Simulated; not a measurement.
# Li2AuCu, a composed functional: a self-consistent calculation at fixed positions

Program: an electronic-structure code (development build), plane waves with its own PAW datasets. The cell is a known structure type with other elements put in, then strained and with its atoms displaced. It was generated, and needn't be a real material.

## Input

Lengths are in Å, energies in eV and positions fractional. Keys for the starting density, mixing and convergence are left out.

```yaml
crystal:
  lattice:
    - [-0.014492, 3.048644, 3.048723]
    - [2.984666, 0.016147, 3.018084]
    - [2.971166, 3.004506, 0.029647]
  atoms:
    - { symbol: Li, position: [0.269819, 0.256342, 0.249791] }
    - { symbol: Au, position: [0.751951, 0.734329, 0.762052] }
    - { symbol: Li, position: [0.556614, 0.499867, 0.448621] }
    - { symbol: Cu, position: [0.981181, 0.017939, 0.025362] }
kpoints:
  mp_grid: { grid: [3, 3, 3], shift: [0, 0, 0] }
magnetization:
  spin_polarized: false
scf:
  occupations: { method: fermi_dirac }
hamiltonian:
  pseudopotentials: { kind: paw }
  xc: { preset: r2scan0, exx: 0.104 }
basis:
  ecutwfc: 500
```

## Result

The hybrid ran on the mesh above. Its free energy and density were then corrected to a 5×5×5 mesh, by adding the change that an r2SCAN run showed between the two meshes.

- Free energy: -20203.7863 eV per cell, -5050.9466 eV per atom (its zero depends on the PAW datasets)
- Valence electrons: 44
- k-points at the start of the run: 14
- Spin: not polarised

Electrons near each atom are the smooth valence density's integral over a sphere (radii in Å: Li 1.40, Au 1.40, Cu 1.40). The spheres may overlap, only waves up to 11 Å⁻¹ are summed, and the values aren't ionic charges.

| Atom | Electrons |
|---|---|
| Li 1 | 2.89 |
| Au 2 | 18.04 |
| Li 3 | 3.11 |
| Cu 4 | 18.69 |

Long-wave Fourier components of the smooth valence density, as its integral over the cell times exp(-iG·r), in electrons:

| h k l | d, Å | Re | Im |
|---|---|---|---|
| 1 0 0 | 3.507 | 13.4 | 13.8 |
| 1 1 1 | 3.484 | 13.8 | -13.5 |
| 0 1 0 | 3.460 | 12.0 | 9.31 |
| 0 0 1 | 3.439 | 14.4 | 7.93 |
| 1 1 0 | 3.018 | 2.84 | -1.28 |
| 1 0 1 | 3.018 | 2.93 | 0.60 |
| 0 1 1 | 2.985 | 2.28 | -3.55 |
| 2 1 1 | 2.156 | 22.9 | -1.46 |
| 1 -1 0 | 2.132 | 22.4 | 1.22 |
| 1 0 -1 | 2.123 | 21.9 | 2.62 |
| 1 2 1 | 2.122 | 22.2 | -2.66 |
| 0 1 -1 | 2.113 | 22.4 | 1.35 |
| 1 1 2 | 2.112 | 21.9 | -3.98 |
| 2 0 1 | 1.833 | 9.01 | -3.21 |

This state isn't known to be the ground state.
